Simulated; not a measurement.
# P4As4Ba2, a composed functional: a self-consistent calculation at fixed positions

Program: an electronic-structure code (development build), plane waves with its own PAW datasets. The cell is a known structure type with other elements put in, at an estimated volume. It was generated, and needn't be a real material.

## Input

Lengths are in Å, energies in eV and positions fractional. Keys for the starting density, mixing and convergence are left out.

```yaml
crystal:
  lattice:
    - [3.572411, 2.940369, 0.0]
    - [3.572411, -2.940369, 0.0]
    - [0.0, 0.0, -12.453974]
  atoms:
    - { symbol: P, position: [0.2038, 0.2038, 0.0] }
    - { symbol: P, position: [0.7962, 0.7962, 0.5] }
    - { symbol: P, position: [0.7962, 0.7962, 0.0] }
    - { symbol: P, position: [0.2038, 0.2038, 0.5] }
    - { symbol: As, position: [0.3117, 0.6883, 0.432] }
    - { symbol: As, position: [0.6883, 0.3117, 0.932] }
    - { symbol: As, position: [0.6883, 0.3117, 0.568] }
    - { symbol: As, position: [0.3117, 0.6883, 0.068] }
    - { symbol: Ba, position: [0.2027, 0.7973, 0.75] }
    - { symbol: Ba, position: [0.7973, 0.2027, 0.25] }
kpoints:
  mp_grid: { grid: [4, 4, 2], shift: [0.0, 0.0, 0.0] }
magnetization:
  spin_polarized: false
scf:
  occupations: { method: fermi_dirac, width: 0.078 }
  lower_state_search: "off"
hamiltonian:
  pseudopotentials: { kind: paw }
  xc: { exchange: r2scan, correlation: pbesol }
basis:
  ecutwfc: 500
```

## Result

- Free energy: -34476.0885 eV per cell, -3447.6088 eV per atom (its zero depends on the PAW datasets)
- Energy extrapolated to zero smearing: -34476.0357 eV per cell
- Valence electrons: 100
- k-points at the start of the run: 14
- Spin: not polarised

Electrons near each atom are the smooth valence density's integral over a sphere (radii in Å: P 1.39, As 1.40, Ba 1.40). The spheres may overlap, only waves up to 11 Å⁻¹ are summed, and the values aren't ionic charges.

| Atom | Electrons |
|---|---|
| P 1 | 4.56 |
| P 2 | 4.56 |
| P 3 | 4.56 |
| P 4 | 4.56 |
| As 5 | 14.13 |
| As 6 | 14.13 |
| As 7 | 14.13 |
| As 8 | 14.13 |
| Ba 9 | 7.29 |
| Ba 10 | 7.29 |

Long-wave Fourier components of the smooth valence density, as its integral over the cell times exp(-iG·r), in electrons:

| h k l | d, Å | Re | Im |
|---|---|---|---|
| 0 0 2 | 6.227 | 36.7 | 0.00 |
| 0 1 0 | 4.540 | -11.6 | 0.00 |
| 1 0 0 | 4.540 | -11.6 | 0.00 |
| 0 1 1 | 4.266 | 8.26 | 0.00 |
| 0 1 -1 | 4.266 | -8.26 | 0.00 |
| 1 0 1 | 4.266 | -8.26 | 0.00 |
| 1 0 -1 | 4.266 | 8.26 | 0.00 |
| 0 1 2 | 3.669 | -10.9 | 0.00 |
| 0 1 -2 | 3.669 | -10.9 | 0.00 |
| 1 0 2 | 3.669 | -10.9 | 0.00 |
| 1 0 -2 | 3.669 | -10.9 | 0.00 |
| 1 1 0 | 3.572 | 45.5 | 0.00 |
| 0 0 4 | 3.114 | 8.46 | 0.00 |
| 1 1 2 | 3.099 | 13.0 | 0.00 |

This state isn't known to be the ground state.
